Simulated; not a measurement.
# PdPtF6, a composed functional: a self-consistent calculation at fixed positions

Program: an electronic-structure code (development build), plane waves with its own PAW datasets. The cell is strained, with displaced atoms. It was generated, and needn't be a real material.

## Input

Lengths are in Å, energies in eV and positions fractional. Keys for the starting density, mixing and convergence are left out.

```yaml
crystal:
  lattice:
    - [5.087742, -0.009377, 0.011483]
    - [-2.551991, 4.398518, -0.009745]
    - [0.01629, -2.933595, 4.851873]
  atoms:
    - { symbol: Pd, position: [0.992548, 0.996239, 0.968645] }
    - { symbol: Pt, position: [0.506128, 0.962187, 0.516671] }
    - { symbol: F, position: [0.271222, 0.203437, 0.788436] }
    - { symbol: F, position: [0.589606, 0.887578, 0.757991] }
    - { symbol: F, position: [0.868171, 0.459435, 0.775712] }
    - { symbol: F, position: [0.726159, 0.842318, 0.25358] }
    - { symbol: F, position: [0.412594, 0.170864, 0.209862] }
    - { symbol: F, position: [0.097734, 0.57307, 0.29594] }
kpoints:
  mp_grid: { grid: [4, 5, 4], shift: [0.5, 0.0, 0.5] }
magnetization:
  spin_polarized: false
scf:
  occupations: { method: methfessel_paxton, width: 0.0628 }
  lower_state_search: "off"
hamiltonian:
  pseudopotentials: { kind: paw }
  xc: { exchange: r2scan, correlation: pbe }
basis:
  ecutwfc: 500
```

## Result

- Free energy: -24369.5391 eV per cell, -3046.1924 eV per atom (its zero depends on the PAW datasets)
- Energy extrapolated to zero smearing: -24369.5394 eV per cell
- Valence electrons: 78
- k-points at the start of the run: 40
- Spin: not polarised

Electrons near each atom are the smooth valence density's integral over a sphere (radii in Å: Pd 1.40, Pt 1.40, F 0.96). The spheres may overlap, only waves up to 11 Å⁻¹ are summed, and the values aren't ionic charges.

| Atom | Electrons |
|---|---|
| Pd 1 | 17.19 |
| Pt 2 | 17.81 |
| F 3 | 6.71 |
| F 4 | 6.97 |
| F 5 | 6.75 |
| F 6 | 6.73 |
| F 7 | 6.65 |
| F 8 | 6.77 |

Long-wave Fourier components of the smooth valence density, as the integral over the cell of the density times exp(-iG·r), in electrons:

| h k l | d, Å | Re | Im |
|---|---|---|---|
| 0 0 1 | 4.849 | 2.86 | 4.45 |
| 1 -1 0 | 4.215 | -1.45 | 2.72 |
| 1 0 0 | 4.212 | -2.27 | 2.17 |
| 0 1 -1 | 4.208 | -2.68 | -10.1 |
| 1 -1 1 | 3.779 | 25.6 | -5.02 |
| 0 1 0 | 3.758 | 26.4 | 2.18 |
| 1 0 -1 | 3.757 | 25.3 | -1.06 |
| 1 0 1 | 2.806 | 16.3 | 0.23 |
| 0 1 -2 | 2.804 | 19.0 | 4.56 |
| 1 -1 -1 | 2.799 | 23.1 | -5.42 |
| 2 -1 0 | 2.544 | 3.76 | -5.25 |
| 1 -2 1 | 2.543 | 6.83 | -6.65 |
| 1 1 -1 | 2.534 | 2.08 | 0.82 |
| 1 -1 2 | 2.434 | 1.09 | 6.12 |

This state isn't known to be the ground state.
